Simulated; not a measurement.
# Re2Co3S2, a composed functional: a self-consistent calculation at fixed positions

Program: an electronic-structure code (development build), plane waves with its own PAW datasets. The cell is a known structure type with other elements put in, then strained and with its atoms displaced. It was generated, and needn't be a real material.

## Input

Lengths are in Å, energies in eV and positions fractional. Keys for the starting density, mixing and convergence are left out.

```yaml
crystal:
  lattice:
    - [0.026729, -2.906401, 4.122677]
    - [2.333924, -1.4076, -4.011336]
    - [2.804201, 1.462283, 4.083054]
  atoms:
    - { symbol: Re, position: [0.005932, 0.033211, 0.998631] }
    - { symbol: Co, position: [0.967838, 0.47834, 0.506573] }
    - { symbol: Co, position: [0.515063, 0.010685, 0.507625] }
    - { symbol: Co, position: [0.00902, 0.991801, 0.471699] }
    - { symbol: S, position: [0.756247, 0.31175, 0.86599] }
    - { symbol: S, position: [0.29945, 0.720787, 0.157716] }
    - { symbol: Re, position: [0.545755, 0.527794, 0.504196] }
kpoints:
  mp_grid: { grid: [5, 5, 4], shift: [0.5, 0.0, 0.5] }
magnetization:
  spin_polarized: false
scf:
  occupations: { method: cold, width: 0.0266 }
  lower_state_search: "off"
hamiltonian:
  pseudopotentials: { kind: paw }
  xc: { exchange: r2scan, correlation: pbesol }
basis:
  ecutwfc: 500
```

## Result

- Free energy: -39005.4135 eV per cell, -5572.2019 eV per atom (its zero depends on the PAW datasets)
- Energy extrapolated to zero smearing: -39005.4133 eV per cell
- Valence electrons: 93
- k-points at the start of the run: 50
- Spin: not polarised

Electrons near each atom are the smooth valence density's integral over a sphere (radii in Å: Re 1.40, Co 1.39, S 1.32). The spheres may overlap, only waves up to 11 Å⁻¹ are summed, and the values aren't ionic charges.

| Atom | Electrons |
|---|---|
| Re 1 | 13.51 |
| Co 2 | 18.18 |
| Co 3 | 17.81 |
| Co 4 | 17.95 |
| S 5 | 5.92 |
| S 6 | 5.92 |
| Re 7 | 13.74 |

Long-wave Fourier components of the smooth valence density, as its integral over the cell times exp(-iG·r), in electrons:

| h k l | d, Å | Re | Im |
|---|---|---|---|
| 0 0 1 | 4.301 | -38.6 | -1.27 |
| 1 0 0 | 4.116 | 13.6 | 6.27 |
| 1 -1 1 | 4.069 | 12.6 | 1.91 |
| 0 1 0 | 3.985 | 12.2 | -2.29 |
| 1 0 1 | 3.615 | -0.21 | -7.74 |
| 1 -1 0 | 3.573 | -0.60 | -1.04 |
| 0 1 -1 | 3.501 | -0.98 | 1.09 |
| 1 0 -1 | 2.585 | 5.15 | -3.09 |
| 1 -1 2 | 2.577 | 3.89 | 4.04 |
| 0 1 1 | 2.561 | 4.24 | -3.39 |
| 2 -1 1 | 2.522 | 4.37 | 1.45 |
| 1 1 0 | 2.457 | 4.63 | -7.37 |
| 1 -2 1 | 2.424 | 4.18 | 3.48 |
| 1 0 2 | 2.224 | 8.01 | 8.86 |

This state isn't known to be the ground state.
